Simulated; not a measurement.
# Ni4Tl4O6, PBE +U: a self-consistent calculation at fixed positions

Program: an electronic-structure code (development build), plane waves with its own PAW datasets. The cell is a known structure type with other elements put in, at an estimated volume. It was generated, and needn't be a real material.

## Input

Lengths are in Å, energies in eV and positions fractional. Keys for the starting density, mixing and convergence are left out.

```yaml
crystal:
  lattice:
    - [5.97730653, 0.0, 0.0]
    - [0.0, 6.11287486, 0.0]
    - [-2.79646519, 0.0, 5.36053436]
  atoms:
    - { symbol: Ni, position: [0.335, 0.122, 0.073] }
    - { symbol: Ni, position: [0.665, 0.622, 0.427] }
    - { symbol: Ni, position: [0.665, 0.878, 0.927] }
    - { symbol: Ni, position: [0.335, 0.378, 0.573] }
    - { symbol: Tl, position: [0.152, 0.846, 0.411] }
    - { symbol: Tl, position: [0.848, 0.346, 0.089] }
    - { symbol: Tl, position: [0.848, 0.154, 0.589] }
    - { symbol: Tl, position: [0.152, 0.654, 0.911] }
    - { symbol: O, position: [0.372, 0.425, 0.247] }
    - { symbol: O, position: [0.628, 0.925, 0.253] }
    - { symbol: O, position: [0.628, 0.575, 0.753] }
    - { symbol: O, position: [0.372, 0.075, 0.747] }
    - { symbol: O, position: [0.0, 0.0, 0.0] }
    - { symbol: O, position: [0.0, 0.5, 0.5] }
kpoints:
  mp_grid: { grid: [4, 3, 4], shift: [0.5, 0.0, 0.5] }
magnetization:
  spin_polarized: true
scf:
  occupations: { method: fermi_dirac, width: 0.0573 }
hamiltonian:
  pseudopotentials: { kind: paw }
  xc: pbe
  hubbard:
    projectors: all-electron-ortho-atomic
    sites: [{ species: Ni, l: d, u_eff: 5.36 }]
basis:
  ecutwfc: 420
```

## Result

- Free energy: -72522.5432 eV per cell, -5180.1817 eV per atom (its zero depends on the PAW datasets)
- Energy extrapolated to zero smearing: -72522.5396 eV per cell
- Valence electrons: 160
- k-points at the start of the run: 24 (the crystal's symmetry wasn't imposed)
- Spin: collinear
- Total spin moment of the cell: about 0.0 μB

Electrons near each atom are the smooth valence density's integral over a sphere (radii in Å: Ni 1.38, Tl 1.40, O 0.95). The spheres may overlap, only waves up to 11 Å⁻¹ are summed, and the values aren't ionic charges. The spin moments are the program's own, from other spheres that don't overlap.

| Atom | Electrons | Spin moment, μB |
|---|---|---|
| Ni 1 | 17.47 | -1.59 |
| Ni 2 | 17.47 | 1.59 |
| Ni 3 | 17.47 | 1.59 |
| Ni 4 | 17.47 | -1.59 |
| Tl 5 | 11.37 | 0.00 |
| Tl 6 | 11.37 | 0.00 |
| Tl 7 | 11.37 | 0.00 |
| Tl 8 | 11.37 | 0.00 |
| O 9 | 5.64 | -0.02 |
| O 10 | 5.64 | 0.02 |
| O 11 | 5.64 | 0.02 |
| O 12 | 5.64 | -0.02 |
| O 13 | 5.68 | 0.00 |
| O 14 | 5.68 | 0.00 |

Long-wave Fourier components of the smooth valence density, as its integral over the cell times exp(-iG·r), in electrons:

| h k l | d, Å | Re | Im |
|---|---|---|---|
| 1 0 0 | 5.300 | -13.2 | 0.00 |
| 0 1 1 | 4.030 | 31.7 | 0.00 |
| 0 1 -1 | 4.030 | 31.7 | 0.00 |
| 1 1 0 | 4.004 | -18.5 | 0.00 |
| 1 -1 0 | 4.004 | 18.5 | 0.00 |
| 1 1 -1 | 3.934 | -6.99 | 0.00 |
| 1 -1 -1 | 3.934 | -6.99 | 0.00 |
| 0 2 0 | 3.056 | 11.8 | 0.00 |
| 1 0 -2 | 3.019 | 28.7 | 0.00 |
| 1 1 1 | 2.776 | -24.8 | 0.00 |
| 1 -1 1 | 2.776 | -24.8 | 0.00 |
| 1 1 -2 | 2.707 | -9.72 | 0.00 |
| 1 -1 -2 | 2.707 | 9.72 | 0.00 |
| 2 1 -1 | 2.683 | 3.77 | 0.00 |

This state isn't known to be the ground state.
